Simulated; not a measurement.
# Ge4Fe6Li, PBE +U: a self-consistent calculation at fixed positions

Program: an electronic-structure code (development build), plane waves with its own PAW datasets. The cell is strained, with displaced atoms. It was generated, and needn't be a real material.

## Input

Lengths are in Å, energies in eV and positions fractional. Keys for the starting density, mixing and convergence are left out.

```yaml
crystal:
  lattice:
    - [0.019696, 4.957342, -0.07798]
    - [4.515403, -2.461612, 0.014695]
    - [3.049584, 0.112651, -6.628171]
  atoms:
    - { symbol: Ge, position: [0.332977, 0.670461, 0.502694] }
    - { symbol: Ge, position: [0.660602, 0.335533, 0.499956] }
    - { symbol: Ge, position: [0.12827, 0.254734, 0.878038] }
    - { symbol: Ge, position: [0.875289, 0.750797, 0.12204] }
    - { symbol: Fe, position: [0.404813, 0.807197, 0.184669], spin: 4.0 }
    - { symbol: Fe, position: [0.579136, 0.194414, 0.81032], spin: 4.0 }
    - { symbol: Li, position: [0.002561, 0.996677, 0.499149] }
    - { symbol: Fe, position: [0.615181, 0.718168, 0.80641], spin: 4.0 }
    - { symbol: Fe, position: [0.893, 0.292194, 0.190783], spin: 4.0 }
    - { symbol: Fe, position: [0.399796, 0.309027, 0.186592], spin: 4.0 }
    - { symbol: Fe, position: [0.109602, 0.725731, 0.807378], spin: 4.0 }
kpoints:
  mp_grid: { grid: [4, 5, 3], shift: [0.5, 0.0, 0.0] }
magnetization:
  spin_polarized: true
scf:
  occupations: { method: fermi_dirac }
  lower_state_search: "off"
hamiltonian:
  pseudopotentials: { kind: paw }
  xc: pbe
  hubbard:
    projectors: all-electron-ortho-atomic
    sites: [{ species: Fe, l: d, u_eff: 6.4 }]
basis:
  ecutwfc: 420
```

## Result

- Free energy: -44243.1942 eV per cell, -4022.1086 eV per atom (its zero depends on the PAW datasets)
- Energy extrapolated to zero smearing: -44243.1364 eV per cell
- Valence electrons: 155
- k-points at the start of the run: 30
- Spin: collinear
- Total spin moment of the cell: about 16.8 μB

Electrons near each atom are the smooth valence density's integral over a sphere (radii in Å: Ge 1.40, Fe 1.40, Li 1.40). The spheres may overlap, only waves up to 11 Å⁻¹ are summed, and the values aren't ionic charges. The spin moments are the program's own, from other spheres that don't overlap.

| Atom | Electrons | Spin moment, μB |
|---|---|---|
| Ge 1 | 13.18 | -0.03 |
| Ge 2 | 13.26 | -0.03 |
| Ge 3 | 13.59 | -0.04 |
| Ge 4 | 13.66 | -0.04 |
| Fe 5 | 15.93 | 2.64 |
| Fe 6 | 16.02 | 2.59 |
| Li 7 | 3.16 | 0.00 |
| Fe 8 | 15.83 | 2.65 |
| Fe 9 | 15.85 | 2.65 |
| Fe 10 | 15.87 | 2.61 |
| Fe 11 | 15.85 | 2.69 |

Long-wave Fourier components of the smooth valence density, as its integral over the cell times exp(-iG·r), in electrons:

| h k l | d, Å | Re | Im |
|---|---|---|---|
| 0 0 1 | 6.609 | 23.1 | 0.68 |
| 0 1 1 | 4.421 | -1.88 | 2.72 |
| 1 -1 0 | 4.253 | -12.5 | -1.74 |
| 1 0 0 | 4.230 | -16.3 | -0.79 |
| 0 1 0 | 4.101 | -12.9 | 1.16 |
| 1 0 1 | 4.040 | 10.5 | -0.98 |
| 1 -1 -1 | 3.938 | 7.28 | -0.75 |
| 0 1 2 | 3.359 | -0.23 | 1.32 |
| 0 0 2 | 3.305 | -29.4 | -1.85 |
| 1 -1 1 | 3.299 | 16.6 | 0.89 |
| 1 0 -1 | 3.223 | 11.7 | 0.07 |
| 1 0 2 | 2.982 | 11.0 | 0.19 |
| 0 1 -1 | 2.967 | 14.4 | -2.67 |
| 1 -1 -2 | 2.893 | 7.75 | -0.31 |

This state isn't known to be the ground state.
